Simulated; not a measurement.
# Li2CuN2, r2SCAN: a self-consistent calculation at fixed positions

Program: an electronic-structure code (development build), plane waves with its own PAW datasets. The cell is a known structure type with other elements put in, then strained and with its atoms displaced. It was generated, and needn't be a real material.

## Input

Lengths are in Å, energies in eV and positions fractional. Keys for the starting density, mixing and convergence are left out.

```yaml
crystal:
  lattice:
    - [-0.042961, 2.981979, 0.065384]
    - [3.623564, -0.054891, 0.035098]
    - [1.745271, 1.356361, -4.795147]
  atoms:
    - { symbol: Li, position: [0.344735, 0.821974, 0.440969] }
    - { symbol: Li, position: [0.743572, 0.28534, 0.519173] }
    - { symbol: Cu, position: [0.952578, 0.523987, 0.056869] }
    - { symbol: "N", position: [0.445521, 0.36062, 0.260027] }
    - { symbol: "N", position: [0.606948, 0.70496, 0.712044] }
kpoints:
  mp_grid: { grid: [6, 5, 4], shift: [0.0, 0.0, 0.5] }
magnetization:
  spin_polarized: false
scf:
  occupations: { method: fermi_dirac }
  lower_state_search: "off"
hamiltonian:
  pseudopotentials: { kind: paw }
  xc: r2scan
basis:
  ecutwfc: 500
```

## Result

- Free energy: -7808.2507 eV per cell, -1561.6501 eV per atom (its zero depends on the PAW datasets)
- Energy extrapolated to zero smearing: -7808.1990 eV per cell
- Valence electrons: 35
- k-points at the start of the run: 60
- Spin: not polarised

Electrons near each atom are the smooth valence density's integral over a sphere (radii in Å: Li 1.40, Cu 1.40, N 1.02). The spheres may overlap, only waves up to 11 Å⁻¹ are summed, and the values aren't ionic charges.

| Atom | Electrons |
|---|---|
| Li 1 | 4.13 |
| Li 2 | 4.07 |
| Cu 3 | 19.45 |
| N 4 | 5.10 |
| N 5 | 4.60 |

Long-wave Fourier components of the smooth valence density, as its integral over the cell times exp(-iG·r), in electrons:

| h k l | d, Å | Re | Im |
|---|---|---|---|
| 0 0 1 | 4.841 | 9.84 | -6.54 |
| 0 1 0 | 3.415 | -18.0 | 2.78 |
| 0 1 1 | 3.370 | -18.6 | 7.98 |
| 1 0 0 | 2.883 | 6.61 | 5.44 |
| 1 0 1 | 2.812 | 12.1 | -0.65 |
| 0 1 -1 | 2.434 | -8.69 | -3.72 |
| 0 0 2 | 2.421 | 7.39 | -8.68 |
| 0 1 2 | 2.386 | -5.59 | 9.79 |
| 1 -1 0 | 2.336 | -10.3 | -5.58 |
| 1 1 1 | 2.267 | -10.3 | 2.71 |
| 1 0 -1 | 2.239 | 14.3 | 6.03 |
| 1 0 2 | 2.142 | 16.0 | -4.79 |
| 1 -1 -1 | 2.122 | -3.58 | -8.77 |
| 1 1 0 | 2.091 | -9.41 | -3.27 |

This state isn't known to be the ground state.
